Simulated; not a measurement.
# S5Ga2Mn2, PBE: a self-consistent calculation at fixed positions

Program: an electronic-structure code (development build), plane waves with its own PAW datasets. The cell is a known structure type with other elements put in, at an estimated volume. It was generated, and needn't be a real material.

## Input

Lengths are in Å, energies in eV and positions fractional. Keys for the starting density, mixing and convergence are left out.

```yaml
crystal:
  lattice:
    - [3.67232923, 0.0, 0.0]
    - [-1.83616511, 3.18033229, 0.0]
    - [-1.83616511, 1.06011044, 14.71157151]
  atoms:
    - { symbol: S, position: [0.607, 0.393, 0.821] }
    - { symbol: S, position: [0.469, 0.531, 0.407] }
    - { symbol: S, position: [0.744, 0.256, 0.232] }
    - { symbol: S, position: [0.005, 0.995, 0.015] }
    - { symbol: S, position: [0.868, 0.132, 0.604] }
    - { symbol: Ga, position: [0.106, 0.894, 0.318] }
    - { symbol: Ga, position: [0.921, 0.079, 0.763] }
    - { symbol: Mn, position: [0.691, 0.309, 0.073], spin: 4.5 }
    - { symbol: Mn, position: [0.521, 0.479, 0.563], spin: -4.5 }
kpoints:
  mp_grid: { grid: [6, 6, 2], shift: [0.5, 0.5, 0.5] }
magnetization:
  spin_polarized: true
scf:
  occupations: { method: fermi_dirac }
hamiltonian:
  pseudopotentials: { kind: paw }
  xc: pbe
basis:
  ecutwfc: 420
```

## Result

- Free energy: -19878.1694 eV per cell, -2208.6855 eV per atom (its zero depends on the PAW datasets)
- Energy extrapolated to zero smearing: -19878.1110 eV per cell
- Valence electrons: 86
- k-points at the start of the run: 21
- Spin: collinear
- Total spin moment of the cell: about 0.5 μB

Electrons near each atom are the smooth valence density's integral over a sphere (radii in Å: S 1.32, Ga 1.40, Mn 1.40). The spheres may overlap, only waves up to 11 Å⁻¹ are summed, and the values aren't ionic charges. The spin moments are the program's own, from other spheres that don't overlap.

| Atom | Electrons | Spin moment, μB |
|---|---|---|
| S 1 | 5.43 | -0.02 |
| S 2 | 5.44 | -0.02 |
| S 3 | 5.43 | 0.01 |
| S 4 | 5.50 | 0.06 |
| S 5 | 5.74 | -0.02 |
| Ga 6 | 12.05 | 0.01 |
| Ga 7 | 12.31 | -0.02 |
| Mn 8 | 14.46 | 3.65 |
| Mn 9 | 14.83 | -3.15 |

Long-wave Fourier components of the smooth valence density, as its integral over the cell times exp(-iG·r), in electrons:

| h k l | d, Å | Re | Im |
|---|---|---|---|
| 0 0 1 | 14.712 | -5.13 | -0.54 |
| 0 0 2 | 7.356 | -1.19 | -8.26 |
| 0 0 3 | 4.904 | 6.61 | -6.46 |
| 0 0 4 | 3.678 | 5.14 | -37.9 |
| 1 0 0 | 3.172 | 0.66 | 16.2 |
| 1 -1 -1 | 3.172 | 0.66 | -16.2 |
| 0 1 0 | 3.172 | 0.66 | -16.2 |
| 0 1 1 | 3.148 | 12.8 | -10.5 |
| 1 0 -1 | 3.148 | 12.8 | 10.5 |
| 1 -1 0 | 3.148 | 12.8 | -10.5 |
| 1 0 1 | 3.056 | 0.42 | 9.56 |
| 1 -1 -2 | 3.056 | 0.42 | -9.56 |
| 0 1 -1 | 3.056 | 0.42 | -9.56 |
| 1 0 -2 | 2.992 | -32.2 | -7.93 |

This state isn't known to be the ground state.
